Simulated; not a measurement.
# Li2PbSiS4, Hartree-Fock: a self-consistent calculation at fixed positions

Program: an electronic-structure code (development build), plane waves with its own PAW datasets. The cell is strained, with displaced atoms. It was generated, and needn't be a real material.

## Input

Lengths are in Å, energies in eV and positions fractional. Keys for the starting density, mixing and convergence are left out.

```yaml
crystal:
  lattice:
    - [-3.205194, 3.188503, 3.92164]
    - [3.194125, -3.198408, 3.920668]
    - [3.284368, 3.277582, -3.929917]
  atoms:
    - { symbol: Li, position: [0.785404, 0.282154, 0.522783] }
    - { symbol: Li, position: [0.272276, 0.767778, 0.509948] }
    - { symbol: Pb, position: [0.492555, 0.495774, 0.971886] }
    - { symbol: Si, position: [0.016098, 0.997664, 0.991215] }
    - { symbol: S, position: [0.357313, 0.339687, 0.383634] }
    - { symbol: S, position: [0.625665, 0.050983, 8.5e-05] }
    - { symbol: S, position: [0.951601, 0.970802, 0.600283] }
    - { symbol: S, position: [0.020087, 0.675354, 0.017549] }
kpoints:
  mp_grid: { grid: [2, 2, 3], shift: [0, 0, 0] }
magnetization:
  spin_polarized: false
scf:
  occupations: { method: fermi_dirac }
hamiltonian:
  pseudopotentials: { kind: paw }
  xc: hf
basis:
  ecutwfc: 420
```

## Result

The hybrid ran on the mesh above. Its free energy and density were then corrected to a 4×4×4 mesh, by adding the change that a PBE run showed between the two meshes.

- Free energy: -16361.6665 eV per cell, -2045.2083 eV per atom (its zero depends on the PAW datasets)
- Valence electrons: 48
- k-points at the start of the run: 8
- Spin: not polarised

Electrons near each atom are the smooth valence density's integral over a sphere (radii in Å: Li 1.40, Pb 1.40, Si 1.40, S 1.32). The spheres may overlap, only waves up to 11 Å⁻¹ are summed, and the values aren't ionic charges.

| Atom | Electrons |
|---|---|
| Li 1 | 2.86 |
| Li 2 | 2.80 |
| Pb 3 | 11.67 |
| Si 4 | 3.88 |
| S 5 | 5.51 |
| S 6 | 5.40 |
| S 7 | 5.49 |
| S 8 | 5.63 |

Long-wave Fourier components of the smooth valence density, as its integral over the cell times exp(-iG·r), in electrons:

| h k l | d, Å | Re | Im |
|---|---|---|---|
| 1 0 -1 | 5.001 | -5.09 | 1.26 |
| 0 1 -1 | 4.994 | -5.03 | 1.79 |
| 0 1 0 | 4.987 | -4.09 | -0.63 |
| 1 0 0 | 4.982 | -5.34 | -0.28 |
| 0 0 1 | 4.633 | 9.57 | 1.53 |
| 1 -1 0 | 4.521 | 9.88 | -1.46 |
| 1 1 -1 | 3.921 | 0.19 | -0.25 |
| 1 -1 -1 | 3.239 | 4.42 | -2.20 |
| 1 -1 1 | 3.232 | 2.91 | -0.22 |
| 1 1 -2 | 2.998 | 11.1 | 5.95 |
| 1 1 0 | 2.987 | 11.2 | 7.99 |
| 2 0 -1 | 2.962 | 12.3 | -9.59 |
| 0 2 -1 | 2.962 | 10.3 | -10.3 |
| 1 0 -2 | 2.743 | -7.21 | 7.28 |

This state isn't known to be the ground state.
